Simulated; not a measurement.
# Zn3TiIr2Mn6N2, PBE: a self-consistent calculation at fixed positions

Program: an electronic-structure code (development build), plane waves with its own PAW datasets. The cell is a stack of two films. It was generated, and needn't be a real material.

## Input

Lengths are in Å, energies in eV and positions fractional. Keys for the starting density, mixing and convergence are left out.

```yaml
crystal:
  lattice:
    - [3.779921, 0.001411, -0.044167]
    - [-0.001411, -3.925353, 0.024594]
    - [-0.141104, -0.078571, 12.768822]
  atoms:
    - { symbol: Zn, position: [0.673646, 0.08502, 0.070618] }
    - { symbol: Zn, position: [0.148843, 0.620999, 0.086092] }
    - { symbol: Zn, position: [0.67424, 0.588171, 0.227244] }
    - { symbol: Ti, position: [0.164777, 0.125991, 0.223094] }
    - { symbol: Ir, position: [0.387685, 0.072387, 0.552117] }
    - { symbol: Ir, position: [0.380625, 0.10269, 0.875467] }
    - { symbol: Mn, position: [0.901133, 0.108396, 0.404836] }
    - { symbol: Mn, position: [0.907825, 0.128663, 0.731328] }
    - { symbol: Mn, position: [0.388301, 0.619353, 0.415938] }
    - { symbol: Mn, position: [0.324916, 0.591586, 0.714244] }
    - { symbol: Mn, position: [0.920129, 0.696554, 0.573911] }
    - { symbol: Mn, position: [0.933659, 0.67793, 0.890449] }
    - { symbol: "N", position: [0.892402, 0.617582, 0.428789] }
    - { symbol: "N", position: [0.883293, 0.701692, 0.723315] }
kpoints:
  mp_grid: { grid: [5, 5, 2], shift: [0.5, 0.5, 0.0] }
magnetization:
  spin_polarized: false
scf:
  occupations: { method: fermi_dirac }
  lower_state_search: "off"
hamiltonian:
  pseudopotentials: { kind: paw }
  xc: pbe
basis:
  ecutwfc: 420
```

## Result

- Free energy: -60485.1209 eV per cell, -4320.3658 eV per atom (its zero depends on the PAW datasets)
- Energy extrapolated to zero smearing: -60484.7849 eV per cell
- Valence electrons: 182
- k-points at the start of the run: 26
- Spin: not polarised

Electrons near each atom are the smooth valence density's integral over a sphere (radii in Å: Zn 1.40, Ti 1.40, Ir 1.40, Mn 1.40, N 1.02). The spheres may overlap, only waves up to 11 Å⁻¹ are summed, and the values aren't ionic charges.

| Atom | Electrons |
|---|---|
| Zn 1 | 11.33 |
| Zn 2 | 11.45 |
| Zn 3 | 11.46 |
| Ti 4 | 10.92 |
| Ir 5 | 16.02 |
| Ir 6 | 15.85 |
| Mn 7 | 14.95 |
| Mn 8 | 15.41 |
| Mn 9 | 15.18 |
| Mn 10 | 15.33 |
| Mn 11 | 15.50 |
| Mn 12 | 14.52 |
| N 13 | 5.10 |
| N 14 | 5.33 |

Long-wave Fourier components of the smooth valence density, as its integral over the cell times exp(-iG·r), in electrons:

| h k l | d, Å | Re | Im |
|---|---|---|---|
| 0 0 1 | 12.766 | -16.4 | 14.6 |
| 0 0 2 | 6.383 | -0.93 | 1.23 |
| 0 0 3 | 4.255 | -15.0 | -12.6 |
| 0 1 0 | 3.925 | 5.82 | 14.6 |
| 1 0 0 | 3.779 | 15.4 | -3.68 |
| 0 1 1 | 3.765 | -3.85 | -0.09 |
| 0 1 -1 | 3.739 | 6.38 | -10.2 |
| 1 0 -1 | 3.646 | -6.60 | -5.39 |
| 1 0 1 | 3.602 | 4.95 | 7.59 |
| 0 1 2 | 3.362 | 11.7 | 9.55 |
| 0 1 -2 | 3.325 | 4.46 | 4.44 |
| 1 0 -2 | 3.285 | -4.15 | -0.09 |
| 1 0 2 | 3.220 | -5.60 | -0.29 |
| 0 0 4 | 3.191 | -9.35 | 12.9 |

This state isn't known to be the ground state.
